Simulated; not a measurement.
# Ba2Mn2As2F2, PBE +U: a self-consistent calculation at fixed positions

Program: an electronic-structure code (development build), plane waves with its own PAW datasets. The cell is a slab in vacuum. It was generated, and needn't be a real material.

## Input

Lengths are in Å, energies in eV and positions fractional. Keys for the starting density, mixing and convergence are left out.

```yaml
crystal:
  lattice:
    - [9.546752, 0.0, 0.0]
    - [-0.168087, -4.362581, 0.0]
    - [0.0, 0.0, 19.31271809]
  atoms:
    - { symbol: Ba, position: [0.335972, 0.26663, 0.44362104] }
    - { symbol: Ba, position: [0.649933, 0.715476, 0.55987552] }
    - { symbol: Mn, position: [0.003909, 0.717728, 0.44031647] }
    - { symbol: Mn, position: [0.997172, 0.171258, 0.55057284] }
    - { symbol: As, position: [0.141616, 0.669563, 0.55065767] }
    - { symbol: As, position: [0.855522, 0.233431, 0.4515728] }
    - { symbol: F, position: [0.478553, 0.716863, 0.44012448] }
    - { symbol: F, position: [0.523959, 0.228153, 0.54821608] }
kpoints:
  mp_grid: { grid: [2, 4, 1], shift: [0.0, 0.0, 0.0] }
magnetization:
  spin_polarized: true
scf:
  occupations: { method: fermi_dirac, width: 0.0917 }
hamiltonian:
  pseudopotentials: { kind: paw }
  xc: pbe
  hubbard:
    projectors: all-electron-ortho-atomic
    sites: [{ species: Mn, l: d, u_eff: 5.14 }]
efield:
  axis: 3
  dipole_correction: true
  amplitude: -0.155
basis:
  ecutwfc: 420
```

## Result

- Free energy: -31027.7915 eV per cell, -3878.4739 eV per atom (its zero depends on the PAW datasets)
- Energy extrapolated to zero smearing: -31027.7454 eV per cell
- Valence electrons: 94
- k-points at the start of the run: 6
- Spin: collinear
- Total spin moment of the cell: about 9.9 μB

Electrons near each atom are the smooth valence density's integral over a sphere (radii in Å: Ba 1.40, Mn 1.40, As 1.40, F 0.96). The spheres may overlap, only waves up to 11 Å⁻¹ are summed, and the values aren't ionic charges. The spin moments are the program's own, from other spheres that don't overlap.

| Atom | Electrons | Spin moment, μB |
|---|---|---|
| Ba 1 | 7.36 | 0.01 |
| Ba 2 | 7.34 | 0.01 |
| Mn 3 | 13.93 | 4.39 |
| Mn 4 | 14.05 | 4.21 |
| As 5 | 14.11 | -0.12 |
| As 6 | 14.15 | -0.11 |
| F 7 | 6.69 | 0.00 |
| F 8 | 6.70 | 0.00 |

Long-wave Fourier components of the smooth valence density, as the integral over the cell of the density times exp(-iG·r), in electrons:

| h k l | d, Å | Re | Im |
|---|---|---|---|
| 0 0 1 | 19.313 | -87.4 | -0.85 |
| 0 0 2 | 9.656 | 69.3 | 1.40 |
| 1 0 0 | 9.540 | 23.4 | -0.25 |
| 1 0 1 | 8.553 | -20.8 | -0.15 |
| 1 0 -1 | 8.553 | -23.3 | 0.56 |
| 1 0 2 | 6.786 | 15.4 | 0.48 |
| 1 0 -2 | 6.786 | 21.0 | -0.63 |
| 0 0 3 | 6.438 | -44.1 | -1.39 |
| 1 0 3 | 5.336 | -7.99 | -0.67 |
| 1 0 -3 | 5.336 | -17.2 | 0.37 |
| 0 0 4 | 4.828 | 17.0 | 0.67 |
| 2 0 0 | 4.770 | 27.0 | -0.88 |
| 2 0 1 | 4.631 | -13.1 | 0.02 |
| 2 0 -1 | 4.631 | -37.4 | 1.49 |

This state isn't known to be the ground state.
